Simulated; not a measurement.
# Fe4As4S4, PBE: a self-consistent calculation at fixed positions

Program: an electronic-structure code (development build), plane waves with its own PAW datasets. The cell is strained, with displaced atoms. It was generated, and needn't be a real material.

## Input

Lengths are in Å, energies in eV and positions fractional. Keys for the starting density, mixing and convergence are left out.

```yaml
crystal:
  lattice:
    - [5.442887, -0.057255, 0.245538]
    - [-0.056567, 5.569504, 0.026972]
    - [-1.849484, 0.047304, 5.375432]
  atoms:
    - { symbol: Fe, position: [0.261873, 0.002246, 0.292646] }
    - { symbol: Fe, position: [0.720222, 0.010406, 0.661546] }
    - { symbol: Fe, position: [0.226805, 0.538582, 0.774469] }
    - { symbol: Fe, position: [0.696423, 0.519214, 0.228713] }
    - { symbol: As, position: [0.187961, 0.376975, 0.369089] }
    - { symbol: As, position: [0.875969, 0.650521, 0.628634] }
    - { symbol: As, position: [0.196456, 0.140167, 0.864627] }
    - { symbol: As, position: [0.82479, 0.882869, 0.18982] }
    - { symbol: S, position: [0.360292, 0.621593, 0.175028] }
    - { symbol: S, position: [0.656231, 0.35726, 0.8097] }
    - { symbol: S, position: [0.351791, 0.875341, 0.660539] }
    - { symbol: S, position: [0.607807, 0.148256, 0.307196] }
kpoints:
  mp_grid: { grid: [4, 3, 4], shift: [0.5, 0.5, 0.0] }
magnetization:
  spin_polarized: false
scf:
  occupations: { method: fermi_dirac }
  lower_state_search: "off"
hamiltonian:
  pseudopotentials: { kind: paw }
  xc: pbe
basis:
  ecutwfc: 420
```

## Result

- Free energy: -40953.9850 eV per cell, -3412.8321 eV per atom (its zero depends on the PAW datasets)
- Energy extrapolated to zero smearing: -40953.8978 eV per cell
- Valence electrons: 148
- k-points at the start of the run: 24
- Spin: not polarised

Electrons near each atom are the smooth valence density's integral over a sphere (radii in Å: Fe 1.40, As 1.40, S 1.32). The spheres may overlap, only waves up to 11 Å⁻¹ are summed, and the values aren't ionic charges.

| Atom | Electrons |
|---|---|
| Fe 1 | 16.88 |
| Fe 2 | 16.64 |
| Fe 3 | 16.95 |
| Fe 4 | 17.00 |
| As 5 | 14.51 |
| As 6 | 14.91 |
| As 7 | 14.32 |
| As 8 | 14.50 |
| S 9 | 6.23 |
| S 10 | 5.45 |
| S 11 | 5.91 |
| S 12 | 6.14 |

Long-wave Fourier components of the smooth valence density, as its integral over the cell times exp(-iG·r), in electrons:

| h k l | d, Å | Re | Im |
|---|---|---|---|
| 0 1 0 | 5.568 | 1.24 | 3.36 |
| 0 0 1 | 5.453 | -12.0 | -4.32 |
| 1 0 0 | 5.226 | 6.29 | -4.87 |
| 1 0 -1 | 4.453 | -7.81 | -12.2 |
| 0 1 1 | 3.917 | 0.47 | -5.17 |
| 0 1 -1 | 3.875 | 0.05 | -0.91 |
| 1 -1 0 | 3.842 | 16.1 | -1.87 |
| 1 1 0 | 3.780 | -21.7 | 7.91 |
| 1 -1 -1 | 3.517 | 28.3 | 13.8 |
| 1 1 -1 | 3.439 | 35.1 | -5.45 |
| 1 0 1 | 3.332 | 2.20 | 1.74 |
| 1 -1 1 | 2.864 | -7.68 | -16.7 |
| 1 1 1 | 2.855 | -9.25 | -11.0 |
| 0 2 0 | 2.784 | 37.6 | -9.01 |

This state isn't known to be the ground state.
